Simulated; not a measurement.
# Y2Ba4Cu6O12, r2SCAN: a self-consistent calculation at fixed positions

Program: an electronic-structure code (development build), plane waves with its own PAW datasets. The cell is a slab in vacuum. It was generated, and needn't be a real material.

## Input

Lengths are in Å, energies in eV and positions fractional. Keys for the starting density, mixing and convergence are left out.

```yaml
crystal:
  lattice:
    - [11.818974, 0.0, 0.0]
    - [0.07627, -3.923142, 0.0]
    - [0.0, 0.0, 23.18534227]
  atoms:
    - { symbol: "Y", position: [0.506681, 0.425362, 0.36661094] }
    - { symbol: "Y", position: [0.491511, 0.451767, 0.54065838] }
    - { symbol: Ba, position: [0.200429, 0.438635, 0.37354135] }
    - { symbol: Ba, position: [0.191328, 0.558018, 0.54810748] }
    - { symbol: Ba, position: [0.815576, 0.485027, 0.37237694] }
    - { symbol: Ba, position: [0.817584, 0.518309, 0.54000517] }
    - { symbol: Cu, position: [0.996646, 0.967269, 0.46316445], spin: 1.0 }
    - { symbol: Cu, position: [0.029426, 0.032056, 0.62169936], spin: -1.0 }
    - { symbol: Cu, position: [0.376058, 0.934142, 0.45111077], spin: 1.0 }
    - { symbol: Cu, position: [0.392963, 0.989577, 0.63015143], spin: -1.0 }
    - { symbol: Cu, position: [0.626211, 0.045031, 0.46344173], spin: 1.0 }
    - { symbol: Cu, position: [0.63998, 0.929717, 0.62173747], spin: -1.0 }
    - { symbol: O, position: [0.393057, 0.968059, 0.36908923] }
    - { symbol: O, position: [0.399601, 0.951312, 0.54577791] }
    - { symbol: O, position: [0.400932, 0.498665, 0.46042083] }
    - { symbol: O, position: [0.389067, 0.500986, 0.63338907] }
    - { symbol: O, position: [0.64881, 0.977066, 0.3725735] }
    - { symbol: O, position: [0.654153, 0.018301, 0.54715233] }
    - { symbol: O, position: [0.610922, 0.540581, 0.4534934] }
    - { symbol: O, position: [0.633846, 0.455919, 0.62276512] }
    - { symbol: O, position: [0.151235, 0.005877, 0.4607706] }
    - { symbol: O, position: [0.166344, 0.98477, 0.62751843] }
    - { symbol: O, position: [0.858535, 0.003581, 0.45943953] }
    - { symbol: O, position: [0.863179, 0.986828, 0.62675237] }
kpoints:
  mp_grid: { grid: [2, 5, 1], shift: [0.0, 0.5, 0.0] }
magnetization:
  spin_polarized: true
scf:
  occupations: { method: fermi_dirac }
hamiltonian:
  pseudopotentials: { kind: paw }
  xc: r2scan
efield:
  axis: 3
  dipole_correction: true
basis:
  ecutwfc: 500
```

## Result

- Free energy: -78193.0105 eV per cell, -3258.0421 eV per atom (its zero depends on the PAW datasets)
- Energy extrapolated to zero smearing: -78192.8930 eV per cell
- Valence electrons: 248
- k-points at the start of the run: 6
- Spin: collinear

Electrons near each atom are the smooth valence density's integral over a sphere (radii in Å: Y 1.40, Ba 1.40, Cu 1.40, O 0.95). The spheres may overlap, only waves up to 11 Å⁻¹ are summed, and the values aren't ionic charges. The spin moments are the program's own, from other spheres that don't overlap.

| Atom | Electrons | Spin moment, μB |
|---|---|---|
| Y 1 | 8.78 | 0.00 |
| Y 2 | 9.01 | 0.00 |
| Ba 3 | 7.31 | 0.03 |
| Ba 4 | 7.37 | 0.00 |
| Ba 5 | 7.34 | 0.02 |
| Ba 6 | 7.37 | 0.00 |
| Cu 7 | 19.69 | 0.01 |
| Cu 8 | 19.32 | -0.36 |
| Cu 9 | 19.21 | 0.28 |
| Cu 10 | 18.62 | -0.40 |
| Cu 11 | 18.84 | 0.34 |
| Cu 12 | 19.00 | -0.49 |
| O 13 | 5.67 | 0.04 |
| O 14 | 5.71 | -0.03 |
| O 15 | 5.78 | 0.07 |
| O 16 | 5.58 | -0.26 |
| O 17 | 5.59 | 0.05 |
| O 18 | 5.73 | -0.05 |
| O 19 | 5.68 | 0.07 |
| O 20 | 5.59 | -0.29 |
| O 21 | 5.62 | 0.00 |
| O 22 | 5.71 | -0.24 |
| O 23 | 5.77 | 0.00 |
| O 24 | 5.43 | -0.53 |

Long-wave Fourier components of the smooth valence density, as its integral over the cell times exp(-iG·r), in electrons:

| h k l | d, Å | Re | Im |
|---|---|---|---|
| 0 0 1 | 23.185 | -205 | 17.6 |
| 1 0 0 | 11.817 | -42.9 | 1.88 |
| 0 0 2 | 11.593 | 101 | -21.2 |
| 1 0 1 | 10.528 | 36.0 | -0.73 |
| 1 0 -1 | 10.528 | 33.0 | -4.56 |
| 1 0 2 | 8.275 | -15.5 | 1.24 |
| 1 0 -2 | 8.275 | -13.4 | 6.94 |
| 0 0 3 | 7.728 | 2.80 | 3.28 |
| 1 0 3 | 6.468 | -6.59 | -2.47 |
| 1 0 -3 | 6.468 | -3.41 | -6.79 |
| 2 0 0 | 5.908 | 26.4 | -3.06 |
| 0 0 4 | 5.796 | -54.6 | 30.9 |
| 2 0 1 | 5.725 | -18.1 | 9.00 |
| 2 0 -1 | 5.725 | -27.3 | -3.27 |

This state isn't known to be the ground state.
